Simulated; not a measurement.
# In2S8C2, PBE: a self-consistent calculation at fixed positions

Program: an electronic-structure code (development build), plane waves with its own PAW datasets. The cell is a known structure type with other elements put in, then strained and with its atoms displaced. It was generated, and needn't be a real material.

## Input

Lengths are in Å, energies in eV and positions fractional. Keys for the starting density, mixing and convergence are left out.

```yaml
crystal:
  lattice:
    - [5.830572, 0.195118, 0.052032]
    - [0.197205, 5.798302, 0.091046]
    - [0.083938, 0.14532, 9.376547]
  atoms:
    - { symbol: In, position: [0.509326, 0.001643, 0.481093] }
    - { symbol: S, position: [0.153244, 0.262701, 0.140593] }
    - { symbol: S, position: [0.781635, 0.755312, 0.118157] }
    - { symbol: S, position: [0.271518, 0.728017, 0.857294] }
    - { symbol: S, position: [0.840198, 0.223918, 0.851384] }
    - { symbol: In, position: [0.021694, 0.048269, 0.0214] }
    - { symbol: S, position: [0.737787, 0.7904, 0.631684] }
    - { symbol: S, position: [0.251175, 0.221725, 0.617148] }
    - { symbol: S, position: [0.779829, 0.214727, 0.366753] }
    - { symbol: S, position: [0.263738, 0.833185, 0.349506] }
    - { symbol: C, position: [0.977898, 0.483519, 0.994819] }
    - { symbol: C, position: [0.993761, 0.004878, 0.483369] }
kpoints:
  mp_grid: { grid: [3, 3, 2], shift: [0.5, 0.0, 0.5] }
magnetization:
  spin_polarized: false
scf:
  occupations: { method: fermi_dirac }
  lower_state_search: "off"
hamiltonian:
  pseudopotentials: { kind: paw }
  xc: pbe
basis:
  ecutwfc: 420
```

## Result

- Free energy: -18898.4848 eV per cell, -1574.8737 eV per atom (its zero depends on the PAW datasets)
- Energy extrapolated to zero smearing: -18898.3223 eV per cell
- Valence electrons: 82
- k-points at the start of the run: 9
- Spin: not polarised

Electrons near each atom are the smooth valence density's integral over a sphere (radii in Å: In 1.40, S 1.32, C 1.06). The spheres may overlap, only waves up to 11 Å⁻¹ are summed, and the values aren't ionic charges.

| Atom | Electrons |
|---|---|
| In 1 | 12.14 |
| S 2 | 5.77 |
| S 3 | 5.09 |
| S 4 | 4.86 |
| S 5 | 5.28 |
| In 6 | 12.45 |
| S 7 | 5.14 |
| S 8 | 5.09 |
| S 9 | 5.30 |
| S 10 | 5.27 |
| C 11 | 3.19 |
| C 12 | 3.20 |

Long-wave Fourier components of the smooth valence density, as its integral over the cell times exp(-iG·r), in electrons:

| h k l | d, Å | Re | Im |
|---|---|---|---|
| 0 0 1 | 9.372 | -0.47 | -3.30 |
| 1 0 0 | 5.820 | 12.3 | -0.31 |
| 0 1 0 | 5.787 | 26.5 | -4.31 |
| 0 1 1 | 4.992 | -11.1 | -5.43 |
| 1 0 1 | 4.981 | 23.1 | -3.38 |
| 1 0 -1 | 4.909 | 23.4 | 0.73 |
| 0 1 -1 | 4.858 | -8.85 | 2.18 |
| 0 0 2 | 4.686 | 21.1 | 0.15 |
| 1 1 0 | 4.248 | -1.16 | -8.74 |
| 1 -1 0 | 3.973 | 0.41 | 7.68 |
| 1 1 1 | 3.920 | 10.6 | -5.60 |
| 1 1 -1 | 3.821 | 14.0 | -5.08 |
| 0 1 2 | 3.697 | 15.7 | -1.62 |
| 1 0 2 | 3.679 | 4.53 | -3.64 |

This state isn't known to be the ground state.
